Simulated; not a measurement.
# O4Cu2Sr2, r2SCAN +U: a self-consistent calculation at fixed positions

Program: an electronic-structure code (development build), plane waves with its own PAW datasets. The cell matches entry 1525982 of the Crystallography Open Database, at 1.016 times its volume per atom.

## Input

Lengths are in Å, energies in eV and positions fractional. Keys for the starting density, mixing and convergence are left out.

```yaml
crystal:
  lattice:
    - [1.79535153, 8.20222331, 0.0]
    - [1.79535153, -8.20222331, 0.0]
    - [0.0, 0.0, -3.9043367]
  atoms:
    - { symbol: O, position: [0.942, 0.058, 0.75] }
    - { symbol: O, position: [0.058, 0.942, 0.25] }
    - { symbol: O, position: [0.181, 0.819, 0.75] }
    - { symbol: O, position: [0.819, 0.181, 0.25] }
    - { symbol: Cu, position: [0.062, 0.938, 0.75], spin: 1.0 }
    - { symbol: Cu, position: [0.938, 0.062, 0.25], spin: 1.0 }
    - { symbol: Sr, position: [0.32, 0.68, 0.75] }
    - { symbol: Sr, position: [0.68, 0.32, 0.25] }
kpoints:
  mp_grid: { grid: [5, 5, 5], shift: [0.5, 0.5, 0.5] }
magnetization:
  spin_polarized: true
scf:
  occupations: { method: fermi_dirac }
hamiltonian:
  pseudopotentials: { kind: paw }
  xc: r2scan
  hubbard: { projectors: atomic, sites: [{ species: Cu, l: d, u_eff: 6.98 }] }
basis:
  ecutwfc: 500
```

## Result

- Free energy: -22649.1841 eV per cell, -2831.1480 eV per atom (its zero depends on the PAW datasets)
- Energy extrapolated to zero smearing: -22649.1808 eV per cell
- Valence electrons: 82
- k-points at the start of the run: 63 (the crystal's symmetry wasn't imposed)
- Spin: collinear
- Total spin moment of the cell: about 2.0 μB

Electrons near each atom are the smooth valence density's integral over a sphere (radii in Å: O 0.95, Cu 1.40, Sr 1.40). The spheres may overlap, only waves up to 11 Å⁻¹ are summed, and the values aren't ionic charges. The spin moments are the program's own, from other spheres that don't overlap.

| Atom | Electrons | Spin moment, μB |
|---|---|---|
| O 1 | 5.69 | 0.25 |
| O 2 | 5.69 | 0.25 |
| O 3 | 5.71 | 0.09 |
| O 4 | 5.71 | 0.09 |
| Cu 5 | 19.01 | 0.65 |
| Cu 6 | 19.01 | 0.65 |
| Sr 7 | 8.16 | 0.00 |
| Sr 8 | 8.16 | 0.00 |

Long-wave Fourier components of the smooth valence density, as its integral over the cell times exp(-iG·r), in electrons:

| h k l | d, Å | Re | Im |
|---|---|---|---|
| 1 -1 0 | 8.202 | 15.8 | 0.00 |
| 2 -2 0 | 4.101 | -2.49 | 0.00 |
| 1 -1 1 | 3.525 | 14.0 | 0.00 |
| 1 -1 -1 | 3.525 | -14.0 | 0.00 |
| 0 1 0 | 3.508 | 37.1 | 0.00 |
| 1 0 0 | 3.508 | 37.1 | 0.00 |
| 1 -2 0 | 3.001 | 15.6 | 0.00 |
| 2 -1 0 | 3.001 | 15.6 | 0.00 |
| 2 -2 1 | 2.828 | 19.2 | 0.00 |
| 2 -2 -1 | 2.828 | -19.2 | 0.00 |
| 3 -3 0 | 2.734 | -9.44 | 0.00 |
| 0 1 1 | 2.609 | -21.9 | 0.00 |
| 0 1 -1 | 2.609 | 21.9 | 0.00 |
| 1 0 1 | 2.609 | 21.9 | 0.00 |

This state isn't known to be the ground state.
